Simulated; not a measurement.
# CaCrO2, HSE06: a self-consistent calculation at fixed positions

Program: an electronic-structure code (development build), plane waves with its own PAW datasets. The cell is a known structure type with other elements put in, at an estimated volume. It was generated, and needn't be a real material.

## Input

Lengths are in Å, energies in eV and positions fractional. Keys for the starting density, mixing and convergence are left out.

```yaml
crystal:
  lattice:
    - [3.883258, 0.0, 0.0]
    - [0.0, 3.883258, 0.0]
    - [0.0, 0.0, 3.347836]
  atoms:
    - { symbol: Ca, position: [0.5, 0.5, 0.5] }
    - { symbol: Cr, position: [0.0, 0.0, 0.0], spin: 3.0 }
    - { symbol: O, position: [0.5, 0.0, 0.0] }
    - { symbol: O, position: [0.0, 0.5, 0.0] }
kpoints:
  mp_grid: { grid: [5, 5, 5], shift: [0, 0, 0] }
magnetization:
  spin_polarized: true
scf:
  occupations: { method: gaussian, width: 0.0583 }
hamiltonian:
  pseudopotentials: { kind: paw }
  xc: hse06
basis:
  ecutwfc: 420
```

## Result

- Free energy: -6333.1868 eV per cell, -1583.2967 eV per atom (its zero depends on the PAW datasets)
- Energy extrapolated to zero smearing: -6333.1868 eV per cell
- Valence electrons: 36
- k-points at the start of the run: 18
- Spin: collinear
- Total spin moment of the cell: about 4.0 μB

Electrons near each atom are the smooth valence density's integral over a sphere (radii in Å: Ca 1.40, Cr 1.40, O 0.95). The spheres may overlap, only waves up to 11 Å⁻¹ are summed, and the values aren't ionic charges. The spin moments are the program's own, from other spheres that don't overlap.

| Atom | Electrons | Spin moment, μB |
|---|---|---|
| Ca 1 | 8.46 | 0.02 |
| Cr 2 | 14.00 | 2.83 |
| O 3 | 5.78 | 0.05 |
| O 4 | 5.78 | 0.05 |

Long-wave Fourier components of the smooth valence density, as its integral over the cell times exp(-iG·r), in electrons:

| h k l | d, Å | Re | Im |
|---|---|---|---|
| 0 1 0 | 3.883 | 3.94 | 0.00 |
| 1 0 0 | 3.883 | 3.94 | 0.00 |
| 0 0 1 | 3.348 | 13.7 | 0.00 |
| 1 1 0 | 2.746 | 5.43 | 0.00 |
| 1 -1 0 | 2.746 | 5.43 | 0.00 |
| 0 1 1 | 2.536 | 13.1 | 0.00 |
| 0 1 -1 | 2.536 | 13.1 | 0.00 |
| 1 0 1 | 2.536 | 13.1 | 0.00 |
| 1 0 -1 | 2.536 | 13.1 | 0.00 |
| 1 1 1 | 2.123 | -3.35 | 0.00 |
| 1 1 -1 | 2.123 | -3.35 | 0.00 |
| 1 -1 1 | 2.123 | -3.35 | 0.00 |
| 1 -1 -1 | 2.123 | -3.35 | 0.00 |
| 0 2 0 | 1.942 | 15.8 | 0.00 |

This state isn't known to be the ground state. A hybrid can settle in a wrong state on a partly filled d or f shell, so these values are doubtful.
